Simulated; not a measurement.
# KNi2In9, a composed functional: a self-consistent calculation at fixed positions

Program: an electronic-structure code (development build), plane waves with its own PAW datasets. The cell is strained, with displaced atoms. It was generated, and needn't be a real material.

## Input

Lengths are in Å, energies in eV and positions fractional. Keys for the starting density, mixing and convergence are left out.

```yaml
crystal:
  lattice:
    - [4.484231, 7.819923, 0.00293]
    - [-4.514266, 7.837263, -0.004598]
    - [0.003629, -0.000464, 4.330647]
  atoms:
    - { symbol: K, position: [0.994555, 0.992425, 0.982197] }
    - { symbol: Ni, position: [0.329729, 0.329968, 0.963161] }
    - { symbol: Ni, position: [0.66262, 0.680167, 0.010588] }
    - { symbol: In, position: [0.213409, 0.184524, 0.51739] }
    - { symbol: In, position: [0.807023, 0.414735, 0.5154] }
    - { symbol: In, position: [0.581916, 0.231492, 0.487009] }
    - { symbol: In, position: [0.780327, 0.788724, 0.486061] }
    - { symbol: In, position: [0.232355, 0.568826, 0.50756] }
    - { symbol: In, position: [0.42687, 0.800622, 0.501856] }
    - { symbol: In, position: [0.014193, 0.506146, 0.991181] }
    - { symbol: In, position: [0.506661, 0.504145, 0.996032] }
    - { symbol: In, position: [0.495544, 0.994284, 0.997922] }
kpoints:
  mp_grid: { grid: [3, 3, 4], shift: [0.0, 0.0, 0.5] }
magnetization:
  spin_polarized: false
scf:
  occupations: { method: gaussian, width: 0.022 }
  lower_state_search: "off"
hamiltonian:
  pseudopotentials: { kind: paw }
  xc: { exchange: r2scan, correlation: pbesol }
basis:
  ecutwfc: 500
```

## Result

- Free energy: -63833.5228 eV per cell, -5319.4602 eV per atom (its zero depends on the PAW datasets)
- Energy extrapolated to zero smearing: -63833.5218 eV per cell
- Valence electrons: 162
- k-points at the start of the run: 18
- Spin: not polarised

Electrons near each atom are the smooth valence density's integral over a sphere (radii in Å: K 1.40, Ni 1.38, In 1.40). The spheres may overlap, only waves up to 11 Å⁻¹ are summed, and the values aren't ionic charges.

| Atom | Electrons |
|---|---|
| K 1 | 7.80 |
| Ni 2 | 17.61 |
| Ni 3 | 17.67 |
| In 4 | 11.40 |
| In 5 | 11.38 |
| In 6 | 11.38 |
| In 7 | 11.40 |
| In 8 | 11.41 |
| In 9 | 11.44 |
| In 10 | 11.49 |
| In 11 | 11.49 |
| In 12 | 11.56 |

Long-wave Fourier components of the smooth valence density, as its integral over the cell times exp(-iG·r), in electrons:

| h k l | d, Å | Re | Im |
|---|---|---|---|
| 1 1 0 | 7.829 | -30.6 | -2.56 |
| 0 1 0 | 7.815 | -27.7 | 1.11 |
| 1 0 0 | 7.789 | -31.6 | -1.03 |
| 1 2 0 | 4.522 | 19.1 | -9.15 |
| 2 1 0 | 4.507 | 21.0 | 2.03 |
| 1 -1 0 | 4.499 | 22.1 | 2.21 |
| 0 0 1 | 4.331 | 8.19 | 5.11 |
| 2 2 0 | 3.914 | -2.03 | 6.91 |
| 0 2 0 | 3.907 | -4.75 | 3.17 |
| 2 0 0 | 3.894 | -4.10 | 0.58 |
| 0 1 -1 | 3.790 | -15.3 | 4.78 |
| 1 1 -1 | 3.790 | -11.4 | 3.86 |
| 1 1 1 | 3.789 | -14.8 | 1.67 |
| 1 0 1 | 3.787 | -4.40 | 0.18 |

This state isn't known to be the ground state.
